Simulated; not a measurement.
# Cu2Bi2Sr2, r2SCAN: a self-consistent calculation at fixed positions

Program: an electronic-structure code (development build), plane waves with its own PAW datasets. The cell is a known structure type with other elements put in, at an estimated volume. It was generated, and needn't be a real material.

## Input

Lengths are in Å, energies in eV and positions fractional. Keys for the starting density, mixing and convergence are left out.

```yaml
crystal:
  lattice:
    - [4.693223, 0.0, 0.0]
    - [-2.346612, 4.064454, 0.0]
    - [0.0, 0.0, 9.372543]
  atoms:
    - { symbol: Cu, position: [0.3333, 0.6667, 0.75] }
    - { symbol: Cu, position: [0.6666, 0.3333, 0.25] }
    - { symbol: Bi, position: [0.3333, 0.6667, 0.25] }
    - { symbol: Bi, position: [0.6666, 0.3333, 0.75] }
    - { symbol: Sr, position: [0.0, 0.0, 0.0] }
    - { symbol: Sr, position: [0.0, 0.0, 0.5] }
kpoints:
  mp_grid: { grid: [5, 5, 2], shift: [0.0, 0.0, 0.5] }
magnetization:
  spin_polarized: false
scf:
  occupations: { method: fermi_dirac }
  lower_state_search: "off"
hamiltonian:
  pseudopotentials: { kind: paw }
  xc: r2scan
basis:
  ecutwfc: 500
```

## Result

- Free energy: -45198.4978 eV per cell, -7533.0830 eV per atom (its zero depends on the PAW datasets)
- Energy extrapolated to zero smearing: -45198.4814 eV per cell
- Valence electrons: 88
- k-points at the start of the run: 9
- Spin: not polarised

Electrons near each atom are the smooth valence density's integral over a sphere (radii in Å: Cu 1.40, Bi 1.40, Sr 1.40). The spheres may overlap, only waves up to 11 Å⁻¹ are summed, and the values aren't ionic charges.

| Atom | Electrons |
|---|---|
| Cu 1 | 18.36 |
| Cu 2 | 18.36 |
| Bi 3 | 13.04 |
| Bi 4 | 13.04 |
| Sr 5 | 7.96 |
| Sr 6 | 7.96 |

Long-wave Fourier components of the smooth valence density, as its integral over the cell times exp(-iG·r), in electrons:

| h k l | d, Å | Re | Im |
|---|---|---|---|
| 0 0 2 | 4.686 | -42.9 | 0.00 |
| 0 1 0 | 4.064 | -14.4 | 0.00 |
| 1 -1 0 | 4.064 | -14.5 | -0.01 |
| 1 0 0 | 4.064 | -14.5 | -0.01 |
| 0 1 1 | 3.729 | -10.6 | 0.00 |
| 0 1 -1 | 3.729 | 10.6 | 0.00 |
| 1 -1 1 | 3.729 | -10.6 | 0.00 |
| 1 -1 -1 | 3.729 | 10.6 | 0.00 |
| 1 0 1 | 3.729 | 10.6 | 0.00 |
| 1 0 -1 | 3.729 | -10.6 | 0.00 |
| 0 1 2 | 3.071 | 32.3 | 0.00 |
| 0 1 -2 | 3.071 | 32.3 | 0.00 |
| 1 0 2 | 3.071 | 32.3 | 0.01 |
| 1 0 -2 | 3.071 | 32.3 | 0.01 |

This state isn't known to be the ground state.
